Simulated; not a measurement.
# Tm2Ir2, r2SCAN: a self-consistent calculation at fixed positions

Program: an electronic-structure code (development build), plane waves with its own PAW datasets. The cell is a known structure type with other elements put in, at an estimated volume. It was generated, and needn't be a real material.

## Input

Lengths are in Å, energies in eV and positions fractional. Keys for the starting density, mixing and convergence are left out.

```yaml
crystal:
  lattice:
    - [3.82769812, 0.0, 0.0]
    - [-1.91384906, 3.31488479, 0.0]
    - [0.0, 0.0, 5.33557926]
  atoms:
    - { symbol: Tm, position: [0.3333, 0.6667, 0.25] }
    - { symbol: Tm, position: [0.6666, 0.3333, 0.75] }
    - { symbol: Ir, position: [0.0, 0.0, 0.0] }
    - { symbol: Ir, position: [0.0, 0.0, 0.5] }
kpoints:
  mp_grid: { grid: [5, 5, 4], shift: [0.0, 0.0, 0.5] }
magnetization:
  spin_polarized: false
scf:
  occupations: { method: fermi_dirac }
  lower_state_search: standard
hamiltonian:
  pseudopotentials: { kind: paw }
  xc: r2scan
basis:
  ecutwfc: 500
```

## Result

- Free energy: -49741.1047 eV per cell, -12435.2762 eV per atom (its zero depends on the PAW datasets)
- Energy extrapolated to zero smearing: -49740.8181 eV per cell
- Valence electrons: 80
- k-points at the start of the run: 18
- Spin: not polarised

Electrons near each atom are the smooth valence density's integral over a sphere (radii in Å: Tm 1.40, Ir 1.40). The spheres may overlap, only waves up to 11 Å⁻¹ are summed, and the values aren't ionic charges.

| Atom | Electrons |
|---|---|
| Tm 1 | 21.56 |
| Tm 2 | 21.56 |
| Ir 3 | 16.66 |
| Ir 4 | 16.66 |

Long-wave Fourier components of the smooth valence density, as its integral over the cell times exp(-iG·r), in electrons:

| h k l | d, Å | Re | Im |
|---|---|---|---|
| 0 1 0 | 3.315 | 5.34 | 0.00 |
| 1 0 0 | 3.315 | 5.33 | -0.01 |
| 1 -1 0 | 3.315 | 5.33 | -0.01 |
| 0 1 1 | 2.816 | 26.3 | 0.00 |
| 0 1 -1 | 2.816 | -26.3 | 0.00 |
| 1 0 1 | 2.816 | -26.3 | -0.01 |
| 1 0 -1 | 2.816 | 26.3 | 0.01 |
| 1 -1 1 | 2.816 | 26.3 | 0.01 |
| 1 -1 -1 | 2.816 | -26.3 | -0.01 |
| 0 0 2 | 2.668 | -11.6 | 0.00 |
| 0 1 2 | 2.078 | 24.3 | 0.00 |
| 0 1 -2 | 2.078 | 24.3 | 0.00 |
| 1 0 2 | 2.078 | 24.3 | 0.00 |
| 1 0 -2 | 2.078 | 24.3 | 0.00 |

This state isn't known to be the ground state.
